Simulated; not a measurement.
# Cr2Si2F8, a composed functional: a self-consistent calculation at fixed positions

Program: an electronic-structure code (development build), plane waves with its own PAW datasets. The cell is a known structure type with other elements put in, at an estimated volume. It was generated, and needn't be a real material.

## Input

Lengths are in Å, energies in eV and positions fractional. Keys for the starting density, mixing and convergence are left out.

```yaml
crystal:
  lattice:
    - [0.0, 4.89648337, 0.0]
    - [4.89648337, 0.0, 0.0]
    - [2.44824118, 2.44824118, -5.51341803]
  atoms:
    - { symbol: Cr, position: [0.5, 0.5, 0.0] }
    - { symbol: Cr, position: [0.25, 0.75, 0.5] }
    - { symbol: Si, position: [0.0, 0.0, 0.0] }
    - { symbol: Si, position: [0.75, 0.25, 0.5] }
    - { symbol: F, position: [0.24, 0.34, 0.82] }
    - { symbol: F, position: [0.09, 0.19, 0.32] }
    - { symbol: F, position: [0.94, 0.84, 0.82] }
    - { symbol: F, position: [0.59, 0.49, 0.32] }
    - { symbol: F, position: [0.51, 0.91, 0.68] }
    - { symbol: F, position: [0.66, 0.06, 0.18] }
    - { symbol: F, position: [0.81, 0.41, 0.68] }
    - { symbol: F, position: [0.16, 0.76, 0.18] }
kpoints:
  mp_grid: { grid: [4, 4, 3], shift: [0.0, 0.0, 0.5] }
magnetization:
  spin_polarized: false
scf:
  occupations: { method: methfessel_paxton, width: 0.076 }
  lower_state_search: "off"
hamiltonian:
  pseudopotentials: { kind: paw }
  xc: { exchange: r2scan, correlation: pbe }
basis:
  ecutwfc: 500
```

## Result

- Free energy: -14512.6504 eV per cell, -1209.3875 eV per atom (its zero depends on the PAW datasets)
- Energy extrapolated to zero smearing: -14512.6514 eV per cell
- Valence electrons: 92
- k-points at the start of the run: 26
- Spin: not polarised

Electrons near each atom are the smooth valence density's integral over a sphere (radii in Å: Cr 1.40, Si 1.40, F 0.96). The spheres may overlap, only waves up to 11 Å⁻¹ are summed, and the values aren't ionic charges.

| Atom | Electrons |
|---|---|
| Cr 1 | 12.95 |
| Cr 2 | 12.95 |
| Si 3 | 5.44 |
| Si 4 | 5.44 |
| F 5 | 6.82 |
| F 6 | 6.82 |
| F 7 | 6.82 |
| F 8 | 6.82 |
| F 9 | 6.82 |
| F 10 | 6.82 |
| F 11 | 6.82 |
| F 12 | 6.82 |

Long-wave Fourier components of the smooth valence density, as its integral over the cell times exp(-iG·r), in electrons:

| h k l | d, Å | Re | Im |
|---|---|---|---|
| 0 1 0 | 4.475 | -7.13 | 7.13 |
| 1 0 0 | 4.475 | -7.13 | -7.13 |
| 0 1 1 | 4.475 | -7.13 | -7.13 |
| 1 0 1 | 4.475 | -7.13 | 7.13 |
| 0 1 -1 | 2.940 | -2.99 | -2.99 |
| 1 0 -1 | 2.940 | -2.99 | 2.99 |
| 0 1 2 | 2.940 | -2.99 | 2.99 |
| 1 0 2 | 2.940 | -2.99 | -2.99 |
| 1 1 0 | 2.932 | 20.2 | 0.00 |
| 1 1 2 | 2.932 | 20.2 | 0.00 |
| 1 -1 1 | 2.932 | 20.2 | 0.00 |
| 1 -1 -1 | 2.932 | 20.2 | 0.00 |
| 0 0 2 | 2.757 | -7.02 | 0.00 |
| 0 2 1 | 2.448 | -7.78 | 0.00 |

This state isn't known to be the ground state.
